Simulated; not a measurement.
# Ba2Ti2O6, r2SCAN +U: a self-consistent calculation at fixed positions

Program: an electronic-structure code (development build), plane waves with its own PAW datasets. The cell matches entry 1542140 of the Crystallography Open Database, at 0.983 times its volume per atom.

## Input

Lengths are in Å, energies in eV and positions fractional. Keys for the starting density, mixing and convergence are left out.

```yaml
crystal:
  lattice:
    - [3.97275488, 0.0, 3.97275488]
    - [0.0, 3.97275488, 0.0]
    - [3.97275488, 0.0, -3.97275488]
  atoms:
    - { symbol: Ba, position: [0.0, 0.0, 0.0] }
    - { symbol: Ba, position: [0.5, 0.0, 0.5] }
    - { symbol: Ti, position: [0.0, 0.5, 0.5] }
    - { symbol: Ti, position: [0.5, 0.5, 0.0] }
    - { symbol: O, position: [0.25, 0.5, 0.75] }
    - { symbol: O, position: [0.75, 0.5, 0.25] }
    - { symbol: O, position: [0.0, 0.0, 0.5] }
    - { symbol: O, position: [0.5, 0.0, 0.0] }
    - { symbol: O, position: [0.25, 0.5, 0.25] }
    - { symbol: O, position: [0.75, 0.5, 0.75] }
kpoints:
  mp_grid: { grid: [3, 5, 3], shift: [0.5, 0.0, 0.5] }
magnetization:
  spin_polarized: false
scf:
  occupations: { method: fermi_dirac }
hamiltonian:
  pseudopotentials: { kind: paw }
  xc: r2scan
  hubbard:
    projectors: all-electron-ortho-atomic
    sites:
      - { species: Ti, l: d, u_eff: 4.15 }
      - { species: O, l: p, u_eff: 5.56 }
basis:
  ecutwfc: 500
```

## Result

- Free energy: -20349.5343 eV per cell, -2034.9534 eV per atom (its zero depends on the PAW datasets)
- Energy extrapolated to zero smearing: -20349.5343 eV per cell
- Valence electrons: 80
- k-points at the start of the run: 9
- Spin: not polarised

Electrons near each atom are the smooth valence density's integral over a sphere (radii in Å: Ba 1.40, Ti 1.40, O 0.95). The spheres may overlap, only waves up to 11 Å⁻¹ are summed, and the values aren't ionic charges.

| Atom | Electrons |
|---|---|
| Ba 1 | 7.44 |
| Ba 2 | 7.44 |
| Ti 3 | 11.49 |
| Ti 4 | 11.49 |
| O 5 | 5.85 |
| O 6 | 5.85 |
| O 7 | 5.85 |
| O 8 | 5.85 |
| O 9 | 5.85 |
| O 10 | 5.85 |

Eigenvalues of the Hubbard occupation matrices (for one spin):

- Ti 3 3d: 0.12 0.12 0.12 0.28 0.28
- Ti 4 3d: 0.12 0.12 0.12 0.28 0.28
- O 5 2p: 0.82 0.91 0.91
- O 6 2p: 0.82 0.91 0.91
- O 7 2p: 0.82 0.91 0.91
- O 8 2p: 0.82 0.91 0.91
- O 9 2p: 0.82 0.91 0.91
- O 10 2p: 0.82 0.91 0.91

Long-wave Fourier components of the smooth valence density, as its integral over the cell times exp(-iG·r), in electrons:

| h k l | d, Å | Re | Im |
|---|---|---|---|
| 1 0 -1 | 3.973 | -16.8 | 0.00 |
| 0 1 0 | 3.973 | -16.8 | 0.00 |
| 1 0 1 | 3.973 | -16.8 | 0.00 |
| 0 0 2 | 2.809 | 10.4 | 0.00 |
| 1 1 1 | 2.809 | 10.4 | 0.00 |
| 1 1 -1 | 2.809 | 10.4 | 0.00 |
| 1 -1 1 | 2.809 | 10.4 | 0.00 |
| 1 -1 -1 | 2.809 | 10.4 | 0.00 |
| 2 0 0 | 2.809 | 10.4 | 0.00 |
| 0 1 2 | 2.294 | 14.7 | 0.00 |
| 0 1 -2 | 2.294 | 14.7 | 0.00 |
| 2 1 0 | 2.294 | 14.7 | 0.00 |
| 2 -1 0 | 2.294 | 14.7 | 0.00 |
| 2 0 -2 | 1.986 | 29.5 | 0.00 |

This state isn't known to be the ground state.
